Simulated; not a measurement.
# F8Sn4, r2SCAN: a self-consistent calculation at fixed positions

Program: an electronic-structure code (development build), plane waves with its own PAW datasets. The cell matches entry 1527293 of the Crystallography Open Database, at 1.048 times its volume per atom.

## Input

Lengths are in Å, energies in eV and positions fractional. Keys for the starting density, mixing and convergence are left out.

```yaml
crystal:
  lattice:
    - [5.067221, 0.0, 0.0]
    - [0.0, 5.21988, 0.0]
    - [0.0, 0.0, 8.610791]
  atoms:
    - { symbol: F, position: [0.541, 0.163, 0.996] }
    - { symbol: F, position: [0.959, 0.837, 0.496] }
    - { symbol: F, position: [0.041, 0.337, 0.004] }
    - { symbol: F, position: [0.459, 0.663, 0.504] }
    - { symbol: Sn, position: [0.274, 0.023, 0.13] }
    - { symbol: Sn, position: [0.226, 0.977, 0.63] }
    - { symbol: Sn, position: [0.774, 0.477, 0.87] }
    - { symbol: Sn, position: [0.726, 0.523, 0.37] }
    - { symbol: F, position: [0.378, 0.202, 0.385] }
    - { symbol: F, position: [0.122, 0.798, 0.885] }
    - { symbol: F, position: [0.878, 0.298, 0.615] }
    - { symbol: F, position: [0.622, 0.702, 0.115] }
kpoints:
  mp_grid: { grid: [4, 4, 2], shift: [0.0, 0.0, 0.5] }
magnetization:
  spin_polarized: false
scf:
  occupations: { method: methfessel_paxton, width: 0.0819 }
  lower_state_search: "off"
hamiltonian:
  pseudopotentials: { kind: paw }
  xc: r2scan
basis:
  ecutwfc: 500
```

## Result

- Free energy: -30636.1091 eV per cell, -2553.0091 eV per atom (its zero depends on the PAW datasets)
- Energy extrapolated to zero smearing: -30636.1091 eV per cell
- Valence electrons: 112
- k-points at the start of the run: 9
- Spin: not polarised

Electrons near each atom are the smooth valence density's integral over a sphere (radii in Å: F 0.96, Sn 1.40). The spheres may overlap, only waves up to 11 Å⁻¹ are summed, and the values aren't ionic charges.

| Atom | Electrons |
|---|---|
| F 1 | 6.79 |
| F 2 | 6.79 |
| F 3 | 6.79 |
| F 4 | 6.79 |
| Sn 5 | 12.15 |
| Sn 6 | 12.15 |
| Sn 7 | 12.15 |
| Sn 8 | 12.15 |
| F 9 | 6.69 |
| F 10 | 6.69 |
| F 11 | 6.69 |
| F 12 | 6.69 |

Long-wave Fourier components of the smooth valence density, as its integral over the cell times exp(-iG·r), in electrons:

| h k l | d, Å | Re | Im |
|---|---|---|---|
| 0 1 1 | 4.464 | 0.00 | -7.25 |
| 0 1 -1 | 4.464 | 0.00 | -7.25 |
| 1 0 1 | 4.367 | 0.00 | 15.6 |
| 1 0 -1 | 4.367 | 0.00 | -15.6 |
| 0 0 2 | 4.305 | 25.4 | 0.00 |
| 1 1 0 | 3.636 | 0.00 | -38.2 |
| 1 -1 0 | 3.636 | 0.00 | -38.2 |
| 1 1 1 | 3.349 | -11.3 | 13.8 |
| 1 1 -1 | 3.349 | -11.3 | -13.8 |
| 1 -1 1 | 3.349 | -11.3 | -13.8 |
| 1 -1 -1 | 3.349 | -11.3 | 13.8 |
| 0 1 2 | 3.321 | 0.00 | -27.1 |
| 0 1 -2 | 3.321 | 0.00 | 27.1 |
| 1 0 2 | 3.281 | -18.5 | 0.00 |

This state isn't known to be the ground state.
